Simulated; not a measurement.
# P2Bi2O8, r2SCAN: a self-consistent calculation at fixed positions

Program: an electronic-structure code (development build), plane waves with its own PAW datasets. The cell is a known structure type with other elements put in, at an estimated volume. It was generated, and needn't be a real material.

## Input

Lengths are in Å, energies in eV and positions fractional. Keys for the starting density, mixing and convergence are left out.

```yaml
crystal:
  lattice:
    - [2.744506, 4.07479, 0.0]
    - [2.744506, -4.07479, 0.0]
    - [0.0, 0.0, -7.194217]
  atoms:
    - { symbol: P, position: [0.358, 0.642, 0.75] }
    - { symbol: P, position: [0.642, 0.358, 0.25] }
    - { symbol: Bi, position: [0.0, 0.0, 0.0] }
    - { symbol: Bi, position: [0.0, 0.0, 0.5] }
    - { symbol: O, position: [0.706, 0.766, 0.75] }
    - { symbol: O, position: [0.294, 0.234, 0.25] }
    - { symbol: O, position: [0.766, 0.706, 0.25] }
    - { symbol: O, position: [0.234, 0.294, 0.75] }
    - { symbol: O, position: [0.246, 0.754, 0.93] }
    - { symbol: O, position: [0.754, 0.246, 0.43] }
    - { symbol: O, position: [0.754, 0.246, 0.07] }
    - { symbol: O, position: [0.246, 0.754, 0.57] }
kpoints:
  mp_grid: { grid: [4, 4, 3], shift: [0.5, 0.5, 0.5] }
magnetization:
  spin_polarized: false
scf:
  occupations: { method: fermi_dirac }
  lower_state_search: "off"
hamiltonian:
  pseudopotentials: { kind: paw }
  xc: r2scan
basis:
  ecutwfc: 500
```

## Result

- Free energy: -30890.1529 eV per cell, -2574.1794 eV per atom (its zero depends on the PAW datasets)
- Energy extrapolated to zero smearing: -30890.1529 eV per cell
- Valence electrons: 88
- k-points at the start of the run: 12
- Spin: not polarised

Electrons near each atom are the smooth valence density's integral over a sphere (radii in Å: P 1.39, Bi 1.40, O 0.95). The spheres may overlap, only waves up to 11 Å⁻¹ are summed, and the values aren't ionic charges.

| Atom | Electrons |
|---|---|
| P 1 | 8.82 |
| P 2 | 8.82 |
| Bi 3 | 12.86 |
| Bi 4 | 12.86 |
| O 5 | 5.91 |
| O 6 | 5.91 |
| O 7 | 5.91 |
| O 8 | 5.91 |
| O 9 | 5.93 |
| O 10 | 5.93 |
| O 11 | 5.93 |
| O 12 | 5.93 |

Long-wave Fourier components of the smooth valence density, as its integral over the cell times exp(-iG·r), in electrons:

| h k l | d, Å | Re | Im |
|---|---|---|---|
| 0 1 0 | 4.553 | 16.6 | 0.00 |
| 1 0 0 | 4.553 | 16.6 | 0.00 |
| 1 -1 0 | 4.075 | 17.3 | 0.00 |
| 0 1 1 | 3.847 | -12.6 | 0.00 |
| 0 1 -1 | 3.847 | 12.6 | 0.00 |
| 1 0 1 | 3.847 | 12.6 | 0.00 |
| 1 0 -1 | 3.847 | -12.6 | 0.00 |
| 0 0 2 | 3.597 | 7.11 | 0.00 |
| 1 -1 1 | 3.546 | -10.7 | 0.00 |
| 1 -1 -1 | 3.546 | 10.7 | 0.00 |
| 0 1 2 | 2.822 | 18.2 | 0.00 |
| 0 1 -2 | 2.822 | 18.2 | 0.00 |
| 1 0 2 | 2.822 | 18.2 | 0.00 |
| 1 0 -2 | 2.822 | 18.2 | 0.00 |

This state isn't known to be the ground state.
